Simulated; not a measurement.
# O7SrAl2B2, a composed functional: a self-consistent calculation at fixed positions

Program: an electronic-structure code (development build), plane waves with its own PAW datasets. The cell is strained, with displaced atoms. It was generated, and needn't be a real material.

## Input

Lengths are in Å, energies in eV and positions fractional. Keys for the starting density, mixing and convergence are left out.

```yaml
crystal:
  lattice:
    - [2.436456, 4.295235, 0.018474]
    - [-2.464693, 4.311538, 0.015285]
    - [0.014601, -2.83721, 7.950929]
  atoms:
    - { symbol: O, position: [0.506198, 0.491873, 0.497285] }
    - { symbol: O, position: [0.323055, 0.957788, 0.796483] }
    - { symbol: O, position: [0.524609, 0.321655, 0.789021] }
    - { symbol: O, position: [0.945438, 0.525378, 0.791542] }
    - { symbol: O, position: [0.486099, 0.040047, 0.207902] }
    - { symbol: O, position: [0.050437, 0.676817, 0.207294] }
    - { symbol: O, position: [0.675703, 0.490184, 0.211817] }
    - { symbol: Sr, position: [0.004281, 0.995783, 0.001517] }
    - { symbol: Al, position: [0.574937, 0.552591, 0.711898] }
    - { symbol: Al, position: [0.434141, 0.434298, 0.292176] }
    - { symbol: B, position: [0.736323, 0.739627, 0.212621] }
    - { symbol: B, position: [0.260267, 0.267703, 0.788045] }
kpoints:
  mp_grid: { grid: [4, 4, 3], shift: [0.5, 0.5, 0.5] }
magnetization:
  spin_polarized: false
scf:
  occupations: { method: fermi_dirac }
  lower_state_search: "off"
hamiltonian:
  pseudopotentials: { kind: paw }
  xc:
    exchange: { pbe: { weight: 1.0, kappa: 1.22, mu: 0.1272 } }
    correlation: pbesol
basis:
  ecutwfc: 420
```

## Result

- Free energy: -8801.6207 eV per cell, -733.4684 eV per atom (its zero depends on the PAW datasets)
- Energy extrapolated to zero smearing: -8801.6207 eV per cell
- Valence electrons: 64
- k-points at the start of the run: 24
- Spin: not polarised

Electrons near each atom are the smooth valence density's integral over a sphere (radii in Å: O 0.95, Sr 1.40, Al 1.40, B 1.15). The spheres may overlap, only waves up to 11 Å⁻¹ are summed, and the values aren't ionic charges.

| Atom | Electrons |
|---|---|
| O 1 | 5.88 |
| O 2 | 5.88 |
| O 3 | 5.93 |
| O 4 | 5.92 |
| O 5 | 5.93 |
| O 6 | 5.91 |
| O 7 | 5.93 |
| Sr 8 | 8.03 |
| Al 9 | 5.16 |
| Al 10 | 5.15 |
| B 11 | 4.97 |
| B 12 | 4.59 |

Long-wave Fourier components of the smooth valence density, as the integral over the cell of the density times exp(-iG·r), in electrons:

| h k l | d, Å | Re | Im |
|---|---|---|---|
| 0 0 1 | 7.962 | 11.7 | -0.24 |
| 1 1 -1 | 4.229 | -6.23 | -0.22 |
| 0 1 0 | 4.206 | -6.32 | 0.40 |
| 1 0 0 | 4.185 | -6.50 | 0.58 |
| 1 1 0 | 4.059 | 3.32 | -0.16 |
| 0 1 -1 | 4.018 | 3.15 | 0.76 |
| 1 0 -1 | 3.995 | 3.84 | -0.66 |
| 0 0 2 | 3.981 | -20.2 | 0.34 |
| 0 1 1 | 3.478 | 17.1 | 0.71 |
| 1 1 -2 | 3.478 | 15.7 | 0.02 |
| 1 0 1 | 3.469 | 15.9 | -0.36 |
| 1 1 1 | 3.210 | 0.93 | -0.24 |
| 0 1 -2 | 3.180 | 1.59 | -0.25 |
| 1 0 -2 | 3.166 | 1.71 | -0.26 |

This state isn't known to be the ground state.
